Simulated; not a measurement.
# Zn2Br5NH4, r2SCAN: a self-consistent calculation at fixed positions

Program: an electronic-structure code (development build), plane waves with its own PAW datasets. The cell is a stack of two films. It was generated, and needn't be a real material.

## Input

Lengths are in Å, energies in eV and positions fractional. Keys for the starting density, mixing and convergence are left out.

```yaml
crystal:
  lattice:
    - [6.332272, -0.063531, 0.022329]
    - [-0.555718, -3.992868, -0.108685]
    - [0.037527, 0.284415, 10.667632]
  atoms:
    - { symbol: Zn, position: [0.872091, 0.485949, 0.045465] }
    - { symbol: Zn, position: [0.772166, 0.93091, 0.37683] }
    - { symbol: Br, position: [0.595642, 0.878091, 0.127989] }
    - { symbol: Br, position: [0.50072, 0.309557, 0.468042] }
    - { symbol: Br, position: [0.0568, 0.581073, 0.297643] }
    - { symbol: Br, position: [0.9548, 0.018854, 0.630309] }
    - { symbol: "N", position: [0.140567, 0.948575, 0.937854] }
    - { symbol: Br, position: [0.648793, 0.45349, 0.936232] }
    - { symbol: H, position: [0.648945, 0.108736, 0.746501] }
    - { symbol: H, position: [0.147909, 0.107317, 0.857806] }
    - { symbol: H, position: [0.992573, 0.804732, 0.933978] }
    - { symbol: H, position: [0.293807, 0.810341, 0.934214] }
kpoints:
  mp_grid: { grid: [3, 5, 2], shift: [0.0, 0.5, 0.5] }
magnetization:
  spin_polarized: false
scf:
  occupations: { method: methfessel_paxton, width: 0.0199 }
  lower_state_search: "off"
hamiltonian:
  pseudopotentials: { kind: paw }
  xc: r2scan
basis:
  ecutwfc: 500
```

## Result

- Free energy: -21062.6975 eV per cell, -1755.2248 eV per atom (its zero depends on the PAW datasets)
- Energy extrapolated to zero smearing: -21062.6975 eV per cell
- Valence electrons: 68
- k-points at the start of the run: 15
- Spin: not polarised

Electrons near each atom are the smooth valence density's integral over a sphere (radii in Å: Zn 1.40, Br 1.40, N 1.02, H 0.66). The spheres may overlap, only waves up to 11 Å⁻¹ are summed, and the values aren't ionic charges.

| Atom | Electrons |
|---|---|
| Zn 1 | 11.75 |
| Zn 2 | 10.75 |
| Br 3 | 6.15 |
| Br 4 | 6.02 |
| Br 5 | 6.00 |
| Br 6 | 5.91 |
| N 7 | 5.21 |
| Br 8 | 6.73 |
| H 9 | 0.39 |
| H 10 | 0.82 |
| H 11 | 0.95 |
| H 12 | 0.70 |

Long-wave Fourier components of the smooth valence density, as its integral over the cell times exp(-iG·r), in electrons:

| h k l | d, Å | Re | Im |
|---|---|---|---|
| 0 0 1 | 10.656 | 7.12 | -11.9 |
| 1 0 0 | 6.281 | 9.43 | 21.5 |
| 1 0 -1 | 5.411 | -4.61 | 0.72 |
| 1 0 1 | 5.410 | 12.0 | 1.40 |
| 0 0 2 | 5.328 | 15.8 | 7.83 |
| 1 0 -2 | 4.063 | -0.79 | 7.81 |
| 1 0 2 | 4.063 | -1.73 | 4.91 |
| 0 1 0 | 3.994 | 2.61 | 4.13 |
| 0 1 -1 | 3.807 | -18.4 | 0.65 |
| 0 1 1 | 3.676 | -6.10 | 4.64 |
| 1 -1 0 | 3.584 | 0.72 | -5.32 |
| 0 0 3 | 3.552 | 14.8 | -5.48 |
| 1 -1 1 | 3.447 | -3.58 | -8.06 |
| 1 -1 -1 | 3.349 | -16.8 | -17.9 |

This state isn't known to be the ground state.
